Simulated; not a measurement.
# Br8Rb2Au2Mo, a composed functional: a self-consistent calculation at fixed positions

Program: an electronic-structure code (development build), plane waves with its own PAW datasets. The cell is a crystal's, with a point defect. It was generated, and needn't be a real material.

## Input

Lengths are in Å, energies in eV and positions fractional. Keys for the starting density, mixing and convergence are left out.

```yaml
crystal:
  lattice:
    - [-0.006253, 6.08312, -0.039775]
    - [1.356616, -3.084158, 6.268308]
    - [10.139547, -0.01034, -0.071109]
  atoms:
    - { symbol: Br, position: [0.32509, 0.045838, 0.14406] }
    - { symbol: Br, position: [0.765602, 0.930373, 0.357607] }
    - { symbol: Br, position: [0.680155, 0.944512, 0.851368] }
    - { symbol: Br, position: [0.209574, 0.027635, 0.642595] }
    - { symbol: Rb, position: [0.72142, 0.506598, 0.757002] }
    - { symbol: Rb, position: [0.296852, 0.510962, 0.239608] }
    - { symbol: Br, position: [0.143926, 0.353323, 0.926618] }
    - { symbol: Br, position: [0.317204, 0.630284, 0.572253] }
    - { symbol: Br, position: [0.852847, 0.64079, 0.052559] }
    - { symbol: Br, position: [0.674453, 0.35887, 0.429417] }
    - { symbol: Au, position: [0.968555, 0.967439, 0.000303] }
    - { symbol: Au, position: [0.523106, 0.036666, 0.501116] }
    - { symbol: Mo, position: [0.728139, 0.195696, 0.129189] }
kpoints:
  mp_grid: { grid: [4, 3, 2], shift: [0.5, 0.5, 0.5] }
magnetization:
  spin_polarized: false
scf:
  occupations: { method: fermi_dirac }
  lower_state_search: "off"
hamiltonian:
  pseudopotentials: { kind: paw }
  xc: { exchange: r2scan, correlation: pbesol }
basis:
  ecutwfc: 500
```

## Result

- Free energy: -60293.0220 eV per cell, -4637.9248 eV per atom (its zero depends on the PAW datasets)
- Energy extrapolated to zero smearing: -60292.9029 eV per cell
- Valence electrons: 126
- k-points at the start of the run: 12
- Spin: not polarised

Electrons near each atom are the smooth valence density's integral over a sphere (radii in Å: Br 1.40, Rb 1.40, Au 1.40, Mo 1.40). The spheres may overlap, only waves up to 11 Å⁻¹ are summed, and the values aren't ionic charges.

| Atom | Electrons |
|---|---|
| Br 1 | 6.49 |
| Br 2 | 6.15 |
| Br 3 | 6.32 |
| Br 4 | 6.21 |
| Rb 5 | 7.47 |
| Rb 6 | 7.47 |
| Br 7 | 6.24 |
| Br 8 | 6.16 |
| Br 9 | 6.76 |
| Br 10 | 6.79 |
| Au 11 | 18.49 |
| Au 12 | 18.36 |
| Mo 13 | 12.55 |

Long-wave Fourier components of the smooth valence density, as its integral over the cell times exp(-iG·r), in electrons:

| h k l | d, Å | Re | Im |
|---|---|---|---|
| 0 0 1 | 9.925 | 9.81 | -8.25 |
| 0 1 0 | 6.257 | 29.3 | -9.37 |
| 0 1 1 | 5.863 | -6.06 | -3.63 |
| 1 -1 0 | 5.499 | -6.16 | 0.77 |
| 1 0 0 | 5.443 | -5.80 | 17.0 |
| 1 -1 -1 | 5.003 | 20.8 | -5.02 |
| 1 0 1 | 4.964 | 38.4 | 11.3 |
| 0 0 2 | 4.962 | 26.4 | -10.6 |
| 0 1 -1 | 4.863 | 9.67 | 2.08 |
| 1 -1 1 | 4.638 | 30.5 | 10.2 |
| 1 0 -1 | 4.601 | 31.2 | 5.46 |
| 0 1 2 | 4.346 | 23.8 | -4.58 |
| 1 -1 -2 | 3.860 | 8.66 | -12.5 |
| 1 0 2 | 3.843 | -3.42 | 5.74 |

This state isn't known to be the ground state.
